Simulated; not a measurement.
# K4As4Na2In2, PBE: a self-consistent calculation at fixed positions

Program: an electronic-structure code (development build), plane waves with its own PAW datasets. The cell is a known structure type with other elements put in, then strained and with its atoms displaced. It was generated, and needn't be a real material.

## Input

Lengths are in Å, energies in eV and positions fractional. Keys for the starting density, mixing and convergence are left out.

```yaml
crystal:
  lattice:
    - [0.08908, 0.013107, 6.90124]
    - [6.748545, 0.074496, 0.08937]
    - [3.413183, 7.719886, -3.391205]
  atoms:
    - { symbol: K, position: [0.82214, 0.388002, 0.652241] }
    - { symbol: K, position: [0.212608, 0.597146, 0.340624] }
    - { symbol: K, position: [0.683408, 0.048613, 0.348753] }
    - { symbol: K, position: [0.312358, 0.920487, 0.637505] }
    - { symbol: As, position: [0.619625, 0.625578, 0.192296] }
    - { symbol: As, position: [0.394994, 0.38147, 0.808123] }
    - { symbol: As, position: [0.918253, 0.783117, 0.813692] }
    - { symbol: As, position: [0.087106, 0.187709, 0.199617] }
    - { symbol: Na, position: [0.252121, 0.014078, 0.977711] }
    - { symbol: Na, position: [0.755586, 0.988898, 0.013264] }
    - { symbol: In, position: [0.732571, 0.49538, 0.0006] }
    - { symbol: In, position: [0.270452, 0.492457, 0.016071] }
kpoints:
  mp_grid: { grid: [3, 3, 3], shift: [0.0, 0.0, 0.0] }
magnetization:
  spin_polarized: false
scf:
  occupations: { method: fermi_dirac }
  lower_state_search: "off"
hamiltonian:
  pseudopotentials: { kind: paw }
  xc: pbe
basis:
  ecutwfc: 420
```

## Result

- Free energy: -39749.6055 eV per cell, -3312.4671 eV per atom (its zero depends on the PAW datasets)
- Energy extrapolated to zero smearing: -39749.6002 eV per cell
- Valence electrons: 140
- k-points at the start of the run: 14
- Spin: not polarised

Electrons near each atom are the smooth valence density's integral over a sphere (radii in Å: K 1.40, As 1.40, Na 1.40, In 1.40). The spheres may overlap, only waves up to 11 Å⁻¹ are summed, and the values aren't ionic charges.

| Atom | Electrons |
|---|---|
| K 1 | 7.82 |
| K 2 | 7.83 |
| K 3 | 7.83 |
| K 4 | 7.83 |
| As 5 | 14.09 |
| As 6 | 14.07 |
| As 7 | 14.03 |
| As 8 | 14.02 |
| Na 9 | 8.33 |
| Na 10 | 8.34 |
| In 11 | 11.55 |
| In 12 | 11.51 |

Long-wave Fourier components of the smooth valence density, as the integral over the cell of the density times exp(-iG·r), in electrons:

| h k l | d, Å | Re | Im |
|---|---|---|---|
| 0 0 1 | 7.688 | 41.5 | -1.80 |
| 1 0 0 | 6.303 | -0.51 | -0.07 |
| 1 0 -1 | 6.287 | -4.33 | 0.67 |
| 0 1 1 | 6.228 | -15.7 | -1.57 |
| 0 1 0 | 6.128 | -15.7 | 0.95 |
| 1 1 0 | 4.888 | 2.06 | -0.77 |
| 1 -1 -1 | 4.762 | -1.65 | 0.62 |
| 1 1 1 | 4.159 | -24.4 | 1.87 |
| 0 1 2 | 4.125 | -1.55 | 1.23 |
| 1 0 1 | 4.121 | 2.48 | 1.82 |
| 1 0 -2 | 4.108 | -7.85 | 0.58 |
| 1 1 -1 | 4.091 | 19.7 | 1.42 |
| 1 -1 -2 | 4.072 | -23.8 | -2.69 |
| 0 1 -1 | 4.039 | -5.78 | 1.21 |

This state isn't known to be the ground state.
